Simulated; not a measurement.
# Cu2Sc2O4, PBE +U: a self-consistent calculation at fixed positions

Program: an electronic-structure code (development build), plane waves with its own PAW datasets. The cell matches entry 4000163 of the Crystallography Open Database, at 1.047 times its volume per atom.

## Input

Lengths are in Å, energies in eV and positions fractional. Keys for the starting density, mixing and convergence are left out.

```yaml
crystal:
  lattice:
    - [3.26855344, 0.0, 0.0]
    - [-1.63427672, 2.83065115, 0.0]
    - [0.0, 0.0, 11.57991345]
  atoms:
    - { symbol: Cu, position: [0.3333, 0.6667, 0.25], spin: 1.0 }
    - { symbol: Cu, position: [0.6666, 0.3333, 0.75], spin: 1.0 }
    - { symbol: Sc, position: [0.0, 0.0, 0.0] }
    - { symbol: Sc, position: [0.0, 0.0, 0.5] }
    - { symbol: O, position: [0.3333, 0.6667, 0.08955] }
    - { symbol: O, position: [0.6666, 0.3333, 0.58955] }
    - { symbol: O, position: [0.3333, 0.6667, 0.41045] }
    - { symbol: O, position: [0.6667, 0.3334, 0.91045] }
kpoints:
  mp_grid: { grid: [6, 6, 2], shift: [0.0, 0.0, 0.5] }
magnetization:
  spin_polarized: true
scf:
  occupations: { method: fermi_dirac }
  lower_state_search: "off"
hamiltonian:
  pseudopotentials: { kind: paw }
  xc: pbe
  hubbard: { projectors: atomic, sites: [{ species: Cu, l: d, u_eff: 2.45 }] }
basis:
  ecutwfc: 420
```

## Result

- Free energy: -19800.2239 eV per cell, -2475.0280 eV per atom (its zero depends on the PAW datasets)
- Energy extrapolated to zero smearing: -19800.2239 eV per cell
- Valence electrons: 84
- k-points at the start of the run: 36
- Spin: collinear, with every site's spin moment under 0.01 μB

Electrons near each atom are the smooth valence density's integral over a sphere (radii in Å: Cu 1.40, Sc 1.40, O 0.95). The spheres may overlap, only waves up to 11 Å⁻¹ are summed, and the values aren't ionic charges.

| Atom | Electrons |
|---|---|
| Cu 1 | 18.87 |
| Cu 2 | 18.87 |
| Sc 3 | 9.83 |
| Sc 4 | 9.83 |
| O 5 | 5.73 |
| O 6 | 5.73 |
| O 7 | 5.73 |
| O 8 | 5.73 |

Long-wave Fourier components of the smooth valence density, as its integral over the cell times exp(-iG·r), in electrons:

| h k l | d, Å | Re | Im |
|---|---|---|---|
| 0 0 2 | 5.790 | -7.13 | 0.00 |
| 0 0 4 | 2.895 | 29.9 | 0.00 |
| 0 1 0 | 2.831 | -10.9 | 0.00 |
| 1 0 0 | 2.831 | -10.9 | -0.01 |
| 1 -1 0 | 2.831 | -10.9 | -0.01 |
| 0 1 1 | 2.750 | 32.0 | 0.00 |
| 0 1 -1 | 2.750 | -32.0 | 0.00 |
| 1 0 1 | 2.750 | -32.0 | -0.01 |
| 1 0 -1 | 2.750 | 32.0 | 0.01 |
| 1 -1 1 | 2.750 | 32.0 | 0.01 |
| 1 -1 -1 | 2.750 | -32.0 | -0.01 |
| 0 1 2 | 2.543 | 20.8 | 0.00 |
| 0 1 -2 | 2.543 | 20.8 | 0.00 |
| 1 0 2 | 2.543 | 20.8 | 0.01 |

This state isn't known to be the ground state.
